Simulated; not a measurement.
# Rb2O5N2, a composed functional: a self-consistent calculation at fixed positions

Program: an electronic-structure code (development build), plane waves with its own PAW datasets. The cell is a crystal's, with a point defect. It was generated, and needn't be a real material.

## Input

Lengths are in Å, energies in eV and positions fractional. Keys for the starting density, mixing and convergence are left out.

```yaml
crystal:
  lattice:
    - [5.80506, -3.3e-05, -1.1e-05]
    - [-3.1e-05, 5.307184, -1.0e-06]
    - [-9.0e-06, -1.0e-06, 4.914871]
  atoms:
    - { symbol: Rb, position: [0.004682, 0.50338, 0.602068] }
    - { symbol: Rb, position: [0.492426, 0.997049, 0.405813] }
    - { symbol: O, position: [0.498152, 0.49724, 0.747276] }
    - { symbol: O, position: [0.193654, 0.001371, 0.873768] }
    - { symbol: O, position: [0.809191, 0.996173, 0.873372] }
    - { symbol: O, position: [0.691826, 0.506756, 0.136359] }
    - { symbol: O, position: [0.312411, 0.500454, 0.137909] }
    - { symbol: "N", position: [0.999118, 0.998997, 0.988935] }
    - { symbol: "N", position: [0.497191, 0.496997, 0.998868] }
kpoints:
  mp_grid: { grid: [3, 4, 4], shift: [0.5, 0.5, 0.0] }
magnetization:
  spin_polarized: false
scf:
  occupations: { method: fermi_dirac, width: 0.0175 }
  lower_state_search: "off"
hamiltonian:
  pseudopotentials: { kind: paw }
  xc: { exchange: r2scan, correlation: pbe }
basis:
  ecutwfc: 500
```

## Result

- Free energy: -10163.3696 eV per cell, -1129.2633 eV per atom (its zero depends on the PAW datasets)
- Energy extrapolated to zero smearing: -10163.3696 eV per cell
- Valence electrons: 58
- k-points at the start of the run: 24
- Spin: not polarised

Electrons near each atom are the smooth valence density's integral over a sphere (radii in Å: Rb 1.40, O 0.95, N 1.02). The spheres may overlap, only waves up to 11 Å⁻¹ are summed, and the values aren't ionic charges.

| Atom | Electrons |
|---|---|
| Rb 1 | 7.47 |
| Rb 2 | 7.47 |
| O 3 | 6.04 |
| O 4 | 5.96 |
| O 5 | 6.00 |
| O 6 | 5.88 |
| O 7 | 5.97 |
| N 8 | 6.02 |
| N 9 | 6.52 |

Long-wave Fourier components of the smooth valence density, as its integral over the cell times exp(-iG·r), in electrons:

| h k l | d, Å | Re | Im |
|---|---|---|---|
| 1 0 0 | 5.805 | -5.57 | -0.62 |
| 0 1 0 | 5.307 | -5.33 | 0.46 |
| 0 0 1 | 4.915 | 12.1 | 5.36 |
| 1 -1 0 | 3.917 | 9.04 | -0.20 |
| 1 1 0 | 3.917 | 8.35 | 0.07 |
| 1 0 -1 | 3.751 | 0.52 | -6.22 |
| 1 0 1 | 3.751 | 0.63 | 6.89 |
| 0 1 -1 | 3.606 | 0.45 | -3.72 |
| 0 1 1 | 3.606 | 0.82 | 3.71 |
| 1 -1 -1 | 3.063 | 17.4 | -4.09 |
| 1 -1 1 | 3.063 | 17.5 | 4.10 |
| 1 1 -1 | 3.063 | 17.5 | -4.07 |
| 1 1 1 | 3.063 | 16.5 | 4.22 |
| 2 0 0 | 2.902 | 5.09 | 0.65 |

This state isn't known to be the ground state.
